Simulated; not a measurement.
# Se4BeNb2, PBE: a self-consistent calculation at fixed positions

Program: an electronic-structure code (development build), plane waves with its own PAW datasets. The cell is a known structure type with other elements put in, then strained and with its atoms displaced. It was generated, and needn't be a real material.

## Input

Lengths are in Å, energies in eV and positions fractional. Keys for the starting density, mixing and convergence are left out.

```yaml
crystal:
  lattice:
    - [0.07967, 3.520522, -0.09766]
    - [4.112725, -1.823459, 5.582092]
    - [2.776441, 0.223751, -5.243391]
  atoms:
    - { symbol: Se, position: [0.661419, 0.228996, 0.905847] }
    - { symbol: Se, position: [0.29009, 0.733112, 0.045217] }
    - { symbol: Be, position: [0.003139, 0.014461, 0.995782] }
    - { symbol: Se, position: [0.934048, 0.766649, 0.542911] }
    - { symbol: Se, position: [0.115384, 0.21071, 0.428079] }
    - { symbol: Nb, position: [0.195473, 0.449652, 0.261469] }
    - { symbol: Nb, position: [0.671904, 0.465876, 0.71366] }
kpoints:
  mp_grid: { grid: [5, 3, 4], shift: [0.0, 0.0, 0.5] }
magnetization:
  spin_polarized: false
scf:
  occupations: { method: methfessel_paxton, width: 0.1065 }
  lower_state_search: "off"
hamiltonian:
  pseudopotentials: { kind: paw }
  xc: pbe
basis:
  ecutwfc: 420
```

## Result

- Free energy: -31076.1176 eV per cell, -4439.4454 eV per atom (its zero depends on the PAW datasets)
- Energy extrapolated to zero smearing: -31076.1177 eV per cell
- Valence electrons: 92
- k-points at the start of the run: 30
- Spin: not polarised

Electrons near each atom are the smooth valence density's integral over a sphere (radii in Å: Se 1.40, Be 1.31, Nb 1.40). The spheres may overlap, only waves up to 11 Å⁻¹ are summed, and the values aren't ionic charges.

| Atom | Electrons |
|---|---|
| Se 1 | 15.31 |
| Se 2 | 15.10 |
| Be 3 | 1.64 |
| Se 4 | 15.09 |
| Se 5 | 15.51 |
| Nb 6 | 11.56 |
| Nb 7 | 11.52 |

Long-wave Fourier components of the smooth valence density, as its integral over the cell times exp(-iG·r), in electrons:

| h k l | d, Å | Re | Im |
|---|---|---|---|
| 0 1 0 | 6.259 | -14.3 | -5.41 |
| 0 0 1 | 5.358 | -2.92 | 1.28 |
| 0 1 -1 | 5.348 | -1.01 | 0.93 |
| 0 1 1 | 3.415 | 0.04 | 1.28 |
| 0 2 -1 | 3.407 | -0.93 | -2.52 |
| 1 0 0 | 3.395 | 9.96 | -4.94 |
| 1 -1 0 | 3.369 | -3.65 | -3.94 |
| 0 2 0 | 3.129 | -29.9 | -1.17 |
| 1 -1 1 | 3.123 | -9.31 | 1.44 |
| 0 1 -2 | 2.961 | -14.4 | 5.60 |
| 1 0 -1 | 2.929 | 1.16 | 7.51 |
| 1 0 1 | 2.810 | -45.6 | -9.31 |
| 1 -2 1 | 2.778 | 20.8 | -2.09 |
| 1 1 0 | 2.707 | 10.6 | 5.70 |

This state isn't known to be the ground state.
